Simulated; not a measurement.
# Tl2As2Mg2, PBE with spin-orbit coupling: a self-consistent calculation at fixed positions

Program: an electronic-structure code (development build), plane waves with its own PAW datasets. The cell is a known structure type with other elements put in, at an estimated volume. It was generated, and needn't be a real material.

## Input

Lengths are in Å, energies in eV and positions fractional. Keys for the starting density, mixing and convergence are left out.

```yaml
crystal:
  lattice:
    - [4.353077, 0.0, 0.0]
    - [0.0, 4.353077, 0.0]
    - [0.0, 0.0, 6.855464]
  atoms:
    - { symbol: Tl, position: [0.0, 0.0, 0.0] }
    - { symbol: Tl, position: [0.5, 0.5, 0.0] }
    - { symbol: As, position: [0.5, 0.0, 0.665] }
    - { symbol: As, position: [0.0, 0.5, 0.335] }
    - { symbol: Mg, position: [0.5, 0.0, 0.25] }
    - { symbol: Mg, position: [0.0, 0.5, 0.75] }
kpoints:
  mp_grid: { grid: [4, 4, 3], shift: [0.5, 0.5, 0.5] }
magnetization:
  noncollinear: true
  spin_orbit: true
scf:
  occupations: { method: fermi_dirac, width: 0.0102 }
hamiltonian:
  pseudopotentials: { kind: paw_fr }
  xc: pbe
basis:
  ecutwfc: 420
```

## Result

- Free energy: -36518.2204 eV per cell, -6086.3701 eV per atom (its zero depends on the PAW datasets)
- Energy extrapolated to zero smearing: -36518.2176 eV per cell
- Valence electrons: 76
- k-points at the start of the run: 6
- Spin: spinor wavefunctions, with every site's spin moment under 0.01 μB

Electrons near each atom are the smooth valence density's integral over a sphere (radii in Å: Tl 1.40, As 1.40, Mg 1.40). The spheres may overlap, only waves up to 11 Å⁻¹ are summed, and the values aren't ionic charges.

| Atom | Electrons |
|---|---|
| Tl 1 | 11.54 |
| Tl 2 | 11.54 |
| As 3 | 13.81 |
| As 4 | 13.81 |
| Mg 5 | 8.98 |
| Mg 6 | 8.98 |

Long-wave Fourier components of the smooth valence density, as its integral over the cell times exp(-iG·r), in electrons:

| h k l | d, Å | Re | Im |
|---|---|---|---|
| 0 0 1 | 6.856 | 8.57 | 0.00 |
| 0 1 1 | 3.675 | 0.00 | 4.14 |
| 0 1 -1 | 3.675 | 0.00 | -4.14 |
| 1 0 1 | 3.675 | 0.00 | -4.14 |
| 1 0 -1 | 3.675 | 0.00 | 4.14 |
| 0 0 2 | 3.428 | -9.59 | 0.00 |
| 1 1 0 | 3.078 | -20.4 | 0.00 |
| 1 -1 0 | 3.078 | -20.4 | 0.00 |
| 1 1 1 | 2.808 | 22.5 | 0.00 |
| 1 1 -1 | 2.808 | 22.5 | 0.00 |
| 1 -1 1 | 2.808 | 22.5 | 0.00 |
| 1 -1 -1 | 2.808 | 22.5 | 0.00 |
| 0 1 2 | 2.693 | 0.00 | -16.2 |
| 0 1 -2 | 2.693 | 0.00 | 16.2 |

This state isn't known to be the ground state.
